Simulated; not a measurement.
# Br8InPb3, PBE: a self-consistent calculation at fixed positions

Program: an electronic-structure code (development build), plane waves with its own PAW datasets. The cell is a crystal's, with a point defect. It was generated, and needn't be a real material.

## Input

Lengths are in Å, energies in eV and positions fractional. Keys for the starting density, mixing and convergence are left out.

```yaml
crystal:
  lattice:
    - [7.936734, -0.006251, 0.006751]
    - [-0.007399, 9.427786, 0.019157]
    - [0.003964, 0.009502, 4.649615]
  atoms:
    - { symbol: Br, position: [0.812948, 0.109378, 0.259311] }
    - { symbol: Br, position: [0.146271, 0.888565, 0.77152] }
    - { symbol: Br, position: [0.345051, 0.410586, 0.272586] }
    - { symbol: Br, position: [0.63566, 0.557567, 0.739435] }
    - { symbol: Br, position: [0.499856, 0.832749, 0.173389] }
    - { symbol: Br, position: [0.500474, 0.152152, 0.774779] }
    - { symbol: Br, position: [0.954584, 0.634813, 0.314544] }
    - { symbol: Br, position: [0.015385, 0.351927, 0.750299] }
    - { symbol: In, position: [0.274826, 0.049529, 0.223237] }
    - { symbol: Pb, position: [0.702226, 0.908616, 0.834787] }
    - { symbol: Pb, position: [0.777062, 0.392197, 0.192769] }
    - { symbol: Pb, position: [0.206352, 0.613294, 0.716954] }
kpoints:
  mp_grid: { grid: [3, 2, 4], shift: [0.0, 0.0, 0.5] }
magnetization:
  spin_polarized: false
scf:
  occupations: { method: fermi_dirac, width: 0.0613 }
  lower_state_search: "off"
hamiltonian:
  pseudopotentials: { kind: paw }
  xc: pbe
total_charge: 1
basis:
  ecutwfc: 420
```

## Result

- Free energy: -63594.3369 eV per cell, -5299.5281 eV per atom (its zero depends on the PAW datasets)
- Energy extrapolated to zero smearing: -63594.2893 eV per cell
- Valence electrons: 110
- k-points at the start of the run: 12
- Spin: not polarised

Electrons near each atom are the smooth valence density's integral over a sphere (radii in Å: Br 1.40, In 1.40, Pb 1.40). The spheres may overlap, only waves up to 11 Å⁻¹ are summed, and the values aren't ionic charges.

| Atom | Electrons |
|---|---|
| Br 1 | 6.08 |
| Br 2 | 6.08 |
| Br 3 | 5.95 |
| Br 4 | 6.02 |
| Br 5 | 6.25 |
| Br 6 | 6.00 |
| Br 7 | 6.10 |
| Br 8 | 6.06 |
| In 9 | 11.13 |
| Pb 10 | 12.01 |
| Pb 11 | 11.89 |
| Pb 12 | 11.87 |

Long-wave Fourier components of the smooth valence density, as its integral over the cell times exp(-iG·r), in electrons:

| h k l | d, Å | Re | Im |
|---|---|---|---|
| 0 1 0 | 9.428 | -0.41 | 2.45 |
| 1 0 0 | 7.937 | -1.68 | 2.18 |
| 1 -1 0 | 6.076 | -16.5 | -1.50 |
| 1 1 0 | 6.067 | -5.26 | -1.59 |
| 0 2 0 | 4.714 | 17.7 | 4.16 |
| 0 0 1 | 4.650 | 8.83 | 0.56 |
| 0 1 1 | 4.177 | -7.09 | -2.32 |
| 0 1 -1 | 4.163 | 23.2 | 1.19 |
| 1 -2 0 | 4.056 | 15.2 | -0.22 |
| 1 2 0 | 4.050 | -19.6 | -3.64 |
| 1 0 1 | 4.015 | -2.13 | 7.78 |
| 1 0 -1 | 4.009 | -8.09 | 6.68 |
| 2 0 0 | 3.968 | -23.3 | -4.01 |
| 1 1 1 | 3.697 | -21.9 | -6.21 |

This state isn't known to be the ground state.
